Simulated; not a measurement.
# O2CSiH2, r2SCAN: a self-consistent calculation at fixed positions

Program: an electronic-structure code (development build), plane waves with its own PAW datasets. The system is an isolated atom, molecule or cluster in a periodic box.

## Input

Lengths are in Å, energies in eV and positions fractional. Keys for the starting density, mixing and convergence are left out.

```yaml
crystal:
  lattice:
    - [11.682741, 0.0, 0.0]
    - [0.0, 12.907179, 0.0]
    - [0.0, 0.0, 10.666175]
  atoms:
    - { symbol: O, position: [0.552832632, 0.506277797, 0.430012364] }
    - { symbol: C, position: [0.484252063, 0.591789434, 0.459369339] }
    - { symbol: Si, position: [0.57726851, 0.438245938, 0.569987636], spin: 2.0 }
    - { symbol: O, position: [0.37811948, 0.585224258, 0.448584046] }
    - { symbol: H, position: [0.521101622, 0.66187093, 0.496173177] }
    - { symbol: H, position: [0.62188052, 0.33812907, 0.546245447] }
kpoints:
  mp_grid: { grid: [1, 1, 1], shift: [0.0, 0.0, 0.0] }
magnetization:
  spin_polarized: true
scf:
  occupations: { method: fermi_dirac }
hamiltonian:
  pseudopotentials: { kind: paw }
  xc: r2scan
basis:
  ecutwfc: 500
```

## Result

- Free energy: -2055.7230 eV per cell, -342.6205 eV per atom (its zero depends on the PAW datasets)
- Energy extrapolated to zero smearing: -2055.7230 eV per cell
- Valence electrons: 22
- k-points at the start of the run: 1
- Spin: collinear, with every site's spin moment under 0.01 μB

Electrons near each atom are the smooth valence density's integral over a sphere (radii in Å: O 0.95, C 1.06, Si 1.40, H 0.66). The spheres may overlap, only waves up to 11 Å⁻¹ are summed, and the values aren't ionic charges.

| Atom | Electrons |
|---|---|
| O 1 | 5.88 |
| C 2 | 5.13 |
| Si 3 | 3.69 |
| O 4 | 5.88 |
| H 5 | 0.89 |
| H 6 | 0.79 |

Long-wave Fourier components of the smooth valence density, as its integral over the cell times exp(-iG·r), in electrons:

| h k l | d, Å | Re | Im |
|---|---|---|---|
| 0 1 0 | 12.907 | -18.7 | 3.99 |
| 1 0 0 | 11.683 | -18.4 | -0.24 |
| 0 0 1 | 10.666 | -19.5 | -3.61 |
| 1 1 0 | 8.662 | 19.1 | -3.25 |
| 1 -1 0 | 8.662 | 12.5 | 3.55 |
| 0 1 1 | 8.222 | 18.8 | -0.44 |
| 0 1 -1 | 8.222 | 14.3 | -7.24 |
| 1 0 1 | 7.877 | 15.0 | 3.63 |
| 1 0 -1 | 7.877 | 17.8 | -2.65 |
| 1 1 1 | 6.724 | -17.7 | -0.37 |
| 1 1 -1 | 6.724 | -16.2 | 6.15 |
| 1 -1 1 | 6.724 | -8.12 | -6.32 |
| 1 -1 -1 | 6.724 | -13.8 | -1.01 |
| 0 2 0 | 6.454 | 11.2 | -6.56 |

This state isn't known to be the ground state.
